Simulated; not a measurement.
# P2I4, PBE: a self-consistent calculation at fixed positions

Program: an electronic-structure code (development build), plane waves with its own PAW datasets. The cell is strained, with displaced atoms. It was generated, and needn't be a real material.

## Input

Lengths are in Å, energies in eV and positions fractional. Keys for the starting density, mixing and convergence are left out.

```yaml
crystal:
  lattice:
    - [4.579346, 0.037993, -0.036457]
    - [1.093203, 7.119997, -0.017123]
    - [2.047969, 0.924379, 7.038197]
  atoms:
    - { symbol: P, position: [0.604127, 0.142597, 0.962898] }
    - { symbol: P, position: [0.391502, 0.871444, 0.037208] }
    - { symbol: I, position: [0.446562, 0.232494, 0.657195] }
    - { symbol: I, position: [0.577453, 0.769459, 0.346865] }
    - { symbol: I, position: [0.190673, 0.309709, 0.198387] }
    - { symbol: I, position: [0.833098, 0.684733, 0.808674] }
kpoints:
  mp_grid: { grid: [4, 3, 3], shift: [0.5, 0.5, 0.5] }
magnetization:
  spin_polarized: false
scf:
  occupations: { method: fermi_dirac, width: 0.0133 }
  lower_state_search: "off"
hamiltonian:
  pseudopotentials: { kind: paw }
  xc: pbe
basis:
  ecutwfc: 420
```

## Result

- Free energy: -31563.2348 eV per cell, -5260.5391 eV per atom (its zero depends on the PAW datasets)
- Energy extrapolated to zero smearing: -31563.2348 eV per cell
- Valence electrons: 78
- k-points at the start of the run: 18
- Spin: not polarised

Electrons near each atom are the smooth valence density's integral over a sphere (radii in Å: P 1.39, I 1.40). The spheres may overlap, only waves up to 11 Å⁻¹ are summed, and the values aren't ionic charges.

| Atom | Electrons |
|---|---|
| P 1 | 4.43 |
| P 2 | 4.29 |
| I 3 | 15.06 |
| I 4 | 15.02 |
| I 5 | 15.06 |
| I 6 | 15.02 |

Long-wave Fourier components of the smooth valence density, as its integral over the cell times exp(-iG·r), in electrons:

| h k l | d, Å | Re | Im |
|---|---|---|---|
| 0 0 1 | 7.055 | 1.17 | -0.01 |
| 0 1 0 | 7.054 | -2.74 | -0.43 |
| 0 1 1 | 5.337 | -1.21 | -0.54 |
| 0 1 -1 | 4.700 | -1.18 | 0.48 |
| 1 0 0 | 4.376 | -17.1 | 0.92 |
| 1 0 1 | 4.224 | -1.38 | -0.21 |
| 1 1 1 | 3.979 | -21.7 | 1.83 |
| 1 1 0 | 3.940 | -36.8 | 2.41 |
| 1 -1 0 | 3.531 | 17.5 | -2.13 |
| 0 0 2 | 3.528 | -22.0 | 0.98 |
| 0 2 0 | 3.527 | -38.9 | -0.26 |
| 1 0 -1 | 3.360 | 23.5 | -1.42 |
| 1 -1 1 | 3.350 | 30.3 | -3.68 |
| 0 1 2 | 3.328 | -23.9 | 0.68 |

This state isn't known to be the ground state.
